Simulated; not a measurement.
# CuF2Mo, HSE06: a self-consistent calculation at fixed positions

Program: an electronic-structure code (development build), plane waves with its own PAW datasets. The cell is a known structure type with other elements put in, at an estimated volume. It was generated, and needn't be a real material.

## Input

Lengths are in Å, energies in eV and positions fractional. Keys for the starting density, mixing and convergence are left out.

```yaml
crystal:
  lattice:
    - [3.2104499, 0.0, 0.0]
    - [-1.60522546, 2.78033204, 0.0]
    - [0.0, -1.85355032, 6.15442474]
  atoms:
    - { symbol: Cu, position: [0.0, 0.0, 0.0], spin: 1.0 }
    - { symbol: F, position: [0.10792, 0.21584, 0.32376] }
    - { symbol: F, position: [0.89208, 0.78416, 0.67624] }
    - { symbol: Mo, position: [0.5, 0.0, 0.5], spin: -2.0 }
kpoints:
  mp_grid: { grid: [3, 3, 1], shift: [0, 0, 0] }
magnetization:
  spin_polarized: true
scf:
  occupations: { method: methfessel_paxton, width: 0.0257 }
hamiltonian:
  pseudopotentials: { kind: paw }
  xc: hse06
basis:
  ecutwfc: 420
```

## Result

The hybrid ran on the mesh above. Its free energy and density were then corrected to a 7×7×3 mesh, by adding the change that a PBE run showed between the two meshes.

- Free energy: -13194.3053 eV per cell, -3298.5763 eV per atom (its zero depends on the PAW datasets)
- Valence electrons: 47
- Spin: collinear
- Total spin moment of the cell: about -1.9 μB

Electrons near each atom are the smooth valence density's integral over a sphere (radii in Å: Cu 1.40, F 0.96, Mo 1.40). The spheres may overlap, only waves up to 11 Å⁻¹ are summed, and the values aren't ionic charges. The spin moments are the program's own, from other spheres that don't overlap.

| Atom | Electrons | Spin moment, μB |
|---|---|---|
| Cu 1 | 18.43 | 0.10 |
| F 2 | 6.83 | 0.01 |
| F 3 | 6.83 | 0.01 |
| Mo 4 | 12.65 | -1.24 |

Long-wave Fourier components of the smooth valence density, as its integral over the cell times exp(-iG·r), in electrons:

| h k l | d, Å | Re | Im |
|---|---|---|---|
| 0 0 2 | 3.077 | 16.3 | 0.00 |
| 0 1 -1 | 2.749 | 15.0 | 0.00 |
| 1 0 0 | 2.749 | 15.1 | 0.00 |
| 1 -1 0 | 2.749 | 15.0 | 0.00 |
| 1 0 -1 | 2.662 | 22.7 | 0.00 |
| 1 -1 1 | 2.662 | 22.7 | 0.00 |
| 0 1 0 | 2.662 | 22.7 | 0.00 |
| 0 1 -2 | 2.382 | 10.5 | 0.00 |
| 1 0 1 | 2.382 | 10.3 | 0.00 |
| 1 -1 -1 | 2.382 | 10.5 | 0.00 |
| 0 1 1 | 2.221 | -1.37 | 0.00 |
| 1 0 -2 | 2.221 | -1.43 | 0.00 |
| 1 -1 2 | 2.221 | -1.37 | 0.00 |
| 0 0 3 | 2.051 | 15.1 | 0.00 |

This state isn't known to be the ground state.
